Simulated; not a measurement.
# NiS, r2SCAN: a self-consistent calculation at fixed positions

Program: an electronic-structure code (development build), plane waves with its own PAW datasets. The cell is a known structure type with other elements put in, at an estimated volume. It was generated, and needn't be a real material.

## Input

Lengths are in Å, energies in eV and positions fractional. Keys for the starting density, mixing and convergence are left out.

```yaml
crystal:
  lattice:
    - [0.0, 2.53303, 2.53303]
    - [2.53303, 0.0, 2.53303]
    - [2.53303, 2.53303, 0.0]
  atoms:
    - { symbol: Ni, position: [0.0, 0.0, 0.0] }
    - { symbol: S, position: [0.5, 0.5, 0.5] }
kpoints:
  mp_grid: { grid: [6, 6, 6], shift: [0.0, 0.0, 0.0] }
magnetization:
  spin_polarized: false
scf:
  occupations: { method: fermi_dirac, width: 0.0337 }
  lower_state_search: "off"
hamiltonian:
  pseudopotentials: { kind: paw }
  xc: r2scan
basis:
  ecutwfc: 500
```

## Result

- Free energy: -6751.2489 eV per cell, -3375.6245 eV per atom (its zero depends on the PAW datasets)
- Energy extrapolated to zero smearing: -6751.2424 eV per cell
- Valence electrons: 24
- k-points at the start of the run: 16
- Spin: not polarised

Electrons near each atom are the smooth valence density's integral over a sphere (radii in Å: Ni 1.38, S 1.32). The spheres may overlap, only waves up to 11 Å⁻¹ are summed, and the values aren't ionic charges.

| Atom | Electrons |
|---|---|
| Ni 1 | 17.26 |
| S 2 | 5.27 |

Long-wave Fourier components of the smooth valence density, as the integral over the cell of the density times exp(-iG·r), in electrons:

| h k l | d, Å | Re | Im |
|---|---|---|---|
| 0 0 1 | 2.925 | 10.9 | 0.00 |
| 0 1 0 | 2.925 | 10.9 | 0.00 |
| 1 0 0 | 2.925 | 10.9 | 0.00 |
| 1 1 1 | 2.925 | 10.9 | 0.00 |
| 0 1 1 | 2.533 | 14.2 | 0.00 |
| 1 0 1 | 2.533 | 14.2 | 0.00 |
| 1 1 0 | 2.533 | 14.2 | 0.00 |
| 0 1 -1 | 1.791 | 9.96 | 0.00 |
| 1 0 -1 | 1.791 | 9.96 | 0.00 |
| 1 1 2 | 1.791 | 9.96 | 0.00 |
| 1 -1 0 | 1.791 | 9.96 | 0.00 |
| 1 2 1 | 1.791 | 9.96 | 0.00 |
| 2 1 1 | 1.791 | 9.96 | 0.00 |
| 0 1 2 | 1.528 | 8.09 | 0.00 |

This state isn't known to be the ground state. Spin polarisation was switched off, and a magnetic state may lie much lower.
